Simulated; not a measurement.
# Cl6HfTe4, r2SCAN: a self-consistent calculation at fixed positions

Program: an electronic-structure code (development build), plane waves with its own PAW datasets. The cell is strained, with displaced atoms. It was generated, and needn't be a real material.

## Input

Lengths are in Å, energies in eV and positions fractional. Keys for the starting density, mixing and convergence are left out.

```yaml
crystal:
  lattice:
    - [6.690503, 0.039007, 0.030827]
    - [0.657686, 7.018431, 0.117373]
    - [1.965571, 2.208869, 7.619959]
  atoms:
    - { symbol: Cl, position: [0.075226, 0.614793, 0.125837] }
    - { symbol: Cl, position: [0.888633, 0.379344, 0.881902] }
    - { symbol: Hf, position: [0.996251, 0.969658, 0.001631] }
    - { symbol: Cl, position: [0.151116, 0.012589, 0.684636] }
    - { symbol: Cl, position: [0.748546, 0.031022, 0.298716] }
    - { symbol: Cl, position: [0.264086, 0.117363, 0.098471] }
    - { symbol: Cl, position: [0.763613, 0.900553, 0.890452] }
    - { symbol: Te, position: [0.469227, 0.415454, 0.31706] }
    - { symbol: Te, position: [0.475188, 0.645817, 0.682881] }
    - { symbol: Te, position: [0.258714, 0.688614, 0.444496] }
    - { symbol: Te, position: [0.76039, 0.293269, 0.54552] }
kpoints:
  mp_grid: { grid: [3, 3, 3], shift: [0.0, 0.5, 0.5] }
magnetization:
  spin_polarized: false
scf:
  occupations: { method: fermi_dirac }
  lower_state_search: "off"
hamiltonian:
  pseudopotentials: { kind: paw }
  xc: r2scan
basis:
  ecutwfc: 500
```

## Result

- Free energy: -50223.0875 eV per cell, -4565.7352 eV per atom (its zero depends on the PAW datasets)
- Energy extrapolated to zero smearing: -50223.0814 eV per cell
- Valence electrons: 132
- k-points at the start of the run: 14
- Spin: not polarised

Electrons near each atom are the smooth valence density's integral over a sphere (radii in Å: Cl 1.28, Hf 1.40, Te 1.40). The spheres may overlap, only waves up to 11 Å⁻¹ are summed, and the values aren't ionic charges.

| Atom | Electrons |
|---|---|
| Cl 1 | 6.23 |
| Cl 2 | 6.15 |
| Hf 3 | 23.96 |
| Cl 4 | 6.26 |
| Cl 5 | 6.18 |
| Cl 6 | 6.20 |
| Cl 7 | 6.44 |
| Te 8 | 13.96 |
| Te 9 | 13.90 |
| Te 10 | 14.03 |
| Te 11 | 13.78 |

Long-wave Fourier components of the smooth valence density, as its integral over the cell times exp(-iG·r), in electrons:

| h k l | d, Å | Re | Im |
|---|---|---|---|
| 0 0 1 | 7.574 | -0.40 | -1.20 |
| 0 1 0 | 6.707 | 5.85 | 5.37 |
| 1 0 0 | 6.482 | 9.53 | -1.94 |
| 0 1 1 | 5.963 | 28.1 | 7.18 |
| 1 0 1 | 5.595 | 28.4 | 6.19 |
| 1 1 1 | 4.911 | 11.8 | 7.23 |
| 1 1 0 | 4.722 | 56.9 | 5.38 |
| 1 -1 0 | 4.603 | 13.8 | 5.76 |
| 1 0 -1 | 4.449 | 44.8 | -0.26 |
| 0 1 -1 | 4.420 | 39.2 | -0.82 |
| 1 -1 -1 | 4.004 | 38.4 | -8.51 |
| 1 -1 1 | 3.867 | 22.1 | -9.60 |
| 0 1 2 | 3.810 | 18.5 | -3.09 |
| 0 0 2 | 3.787 | 18.6 | 0.16 |

This state isn't known to be the ground state.
